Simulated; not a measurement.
# C4O4, a composed functional: a self-consistent calculation at fixed positions

Program: an electronic-structure code (development build), plane waves with its own PAW datasets. The cell matches entry 1010305 of the Crystallography Open Database, at 1.000 times its volume per atom.

## Input

Lengths are in Å, energies in eV and positions fractional. Keys for the starting density, mixing and convergence are left out.

```yaml
crystal:
  lattice:
    - [5.63, 0.0, 0.0]
    - [0.0, 5.63, 0.0]
    - [0.0, 0.0, 5.63]
  atoms:
    - { symbol: C, position: [0.958, 0.958, 0.958] }
    - { symbol: C, position: [0.542, 0.042, 0.458] }
    - { symbol: C, position: [0.458, 0.542, 0.042] }
    - { symbol: C, position: [0.042, 0.458, 0.542] }
    - { symbol: O, position: [0.067, 0.067, 0.067] }
    - { symbol: O, position: [0.433, 0.933, 0.567] }
    - { symbol: O, position: [0.567, 0.433, 0.933] }
    - { symbol: O, position: [0.933, 0.567, 0.433] }
kpoints:
  mp_grid: { grid: [2, 2, 2], shift: [0, 0, 0] }
magnetization:
  spin_polarized: false
scf:
  occupations: { method: fermi_dirac }
hamiltonian:
  pseudopotentials: { kind: paw }
  xc: { preset: r2scan0, exx: 0.284 }
basis:
  ecutwfc: 500
```

## Result

The hybrid ran on the mesh above. Its free energy and density were then corrected to a 3×3×3 mesh, by adding the change that an r2SCAN run showed between the two meshes.

- Free energy: -3270.2285 eV per cell, -408.7786 eV per atom (its zero depends on the PAW datasets)
- Valence electrons: 40
- k-points at the start of the run: 4
- Spin: not polarised

Electrons near each atom are the smooth valence density's integral over a sphere (radii in Å: C 1.06, O 0.95). The spheres may overlap, only waves up to 11 Å⁻¹ are summed, and the values aren't ionic charges.

| Atom | Electrons |
|---|---|
| C 1 | 5.13 |
| C 2 | 5.13 |
| C 3 | 5.13 |
| C 4 | 5.13 |
| O 5 | 6.17 |
| O 6 | 6.17 |
| O 7 | 6.17 |
| O 8 | 6.17 |

Long-wave Fourier components of the smooth valence density, as its integral over the cell times exp(-iG·r), in electrons:

| h k l | d, Å | Re | Im |
|---|---|---|---|
| 0 1 1 | 3.981 | 0.00 | -4.50 |
| 0 1 -1 | 3.981 | 0.00 | -4.50 |
| 1 0 1 | 3.981 | 0.00 | -4.50 |
| 1 0 -1 | 3.981 | 0.00 | 4.50 |
| 1 1 0 | 3.981 | 0.00 | -4.50 |
| 1 -1 0 | 3.981 | 0.00 | -4.50 |
| 1 1 1 | 3.251 | 22.2 | 0.90 |
| 1 1 -1 | 3.251 | 22.2 | -0.90 |
| 1 -1 1 | 3.251 | 22.2 | -0.90 |
| 1 -1 -1 | 3.251 | 22.2 | 0.90 |
| 0 0 2 | 2.815 | 17.9 | 0.00 |
| 0 2 0 | 2.815 | 17.9 | 0.00 |
| 2 0 0 | 2.815 | 17.9 | 0.00 |
| 0 1 2 | 2.518 | 0.00 | -6.84 |

This state isn't known to be the ground state.
